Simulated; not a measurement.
# Ru4Ti4, PBEsol: a self-consistent calculation at fixed positions

Program: an electronic-structure code (development build), plane waves with its own PAW datasets. The cell is strained, with displaced atoms. It was generated, and needn't be a real material.

## Input

Lengths are in Å, energies in eV and positions fractional. Keys for the starting density, mixing and convergence are left out.

```yaml
crystal:
  lattice:
    - [3.08286, -9.8e-05, -3.083075]
    - [-0.000262, 6.166019, -6.7e-05]
    - [3.08283, -0.000165, 3.083045]
  atoms:
    - { symbol: Ru, position: [0.96742, 0.999025, 0.003144], spin: 2, spin_axis: [0.17972, -0.94712, 0.26583] }
    - { symbol: Ru, position: [0.004321, 0.487841, 0.999197], spin: 2, spin_axis: [-0.60739, -0.71467, 0.34686] }
    - { symbol: Ru, position: [0.500642, 0.996469, 0.557575], spin: 2, spin_axis: [-0.85658, -0.34794, -0.38107] }
    - { symbol: Ru, position: [0.529173, 0.495129, 0.492442], spin: 2, spin_axis: [0.54988, 0.19794, 0.81145] }
    - { symbol: Ti, position: [0.99208, 0.26128, 0.494997], spin: 1, spin_axis: [-0.38921, 0.72931, 0.56269] }
    - { symbol: Ti, position: [0.008241, 0.76033, 0.497424], spin: 1, spin_axis: [-0.00748, 0.99968, 0.02396] }
    - { symbol: Ti, position: [0.51578, 0.258665, 0.016182], spin: 1, spin_axis: [0.72097, 0.30061, -0.62437] }
    - { symbol: Ti, position: [0.486337, 0.724459, 0.991597], spin: 1, spin_axis: [-0.91793, -0.18343, -0.35179] }
kpoints:
  mp_grid: { grid: [4, 3, 4], shift: [0.5, 0.5, 0.5] }
magnetization:
  noncollinear: true
  spin_orbit: false
scf:
  occupations: { method: fermi_dirac }
hamiltonian:
  pseudopotentials: { kind: paw }
  xc: pbesol
basis:
  ecutwfc: 420
```

## Result

- Free energy: -33166.6637 eV per cell, -4145.8330 eV per atom (its zero depends on the PAW datasets)
- Energy extrapolated to zero smearing: -33166.6082 eV per cell
- Valence electrons: 112
- k-points at the start of the run: 48
- Spin: spinor wavefunctions, with every site's spin moment under 0.01 μB

Electrons near each atom are the smooth valence density's integral over a sphere (radii in Å: Ru 1.40, Ti 1.40). The spheres may overlap, only waves up to 11 Å⁻¹ are summed, and the values aren't ionic charges.

| Atom | Electrons |
|---|---|
| Ru 1 | 15.28 |
| Ru 2 | 15.38 |
| Ru 3 | 15.28 |
| Ru 4 | 15.39 |
| Ti 5 | 11.26 |
| Ti 6 | 11.17 |
| Ti 7 | 11.31 |
| Ti 8 | 11.24 |

Long-wave Fourier components of the smooth valence density, as its integral over the cell times exp(-iG·r), in electrons:

| h k l | d, Å | Re | Im |
|---|---|---|---|
| 0 1 0 | 6.166 | -2.23 | -1.23 |
| 1 0 0 | 4.360 | -0.01 | 4.66 |
| 0 0 1 | 4.360 | 0.78 | 2.76 |
| 0 1 -1 | 3.560 | 0.51 | -4.93 |
| 1 -1 0 | 3.560 | -1.06 | 1.20 |
| 1 1 0 | 3.560 | 3.73 | -0.02 |
| 0 1 1 | 3.560 | -2.49 | 3.44 |
| 1 0 -1 | 3.083 | 8.69 | 3.22 |
| 0 2 0 | 3.083 | 10.2 | 3.19 |
| 1 0 1 | 3.083 | 9.17 | -3.19 |
| 1 1 -1 | 2.758 | 0.42 | 6.94 |
| 1 -1 -1 | 2.757 | 1.51 | 8.14 |
| 1 -1 1 | 2.757 | -0.66 | 0.70 |
| 1 1 1 | 2.757 | 2.33 | -0.73 |

This state isn't known to be the ground state.
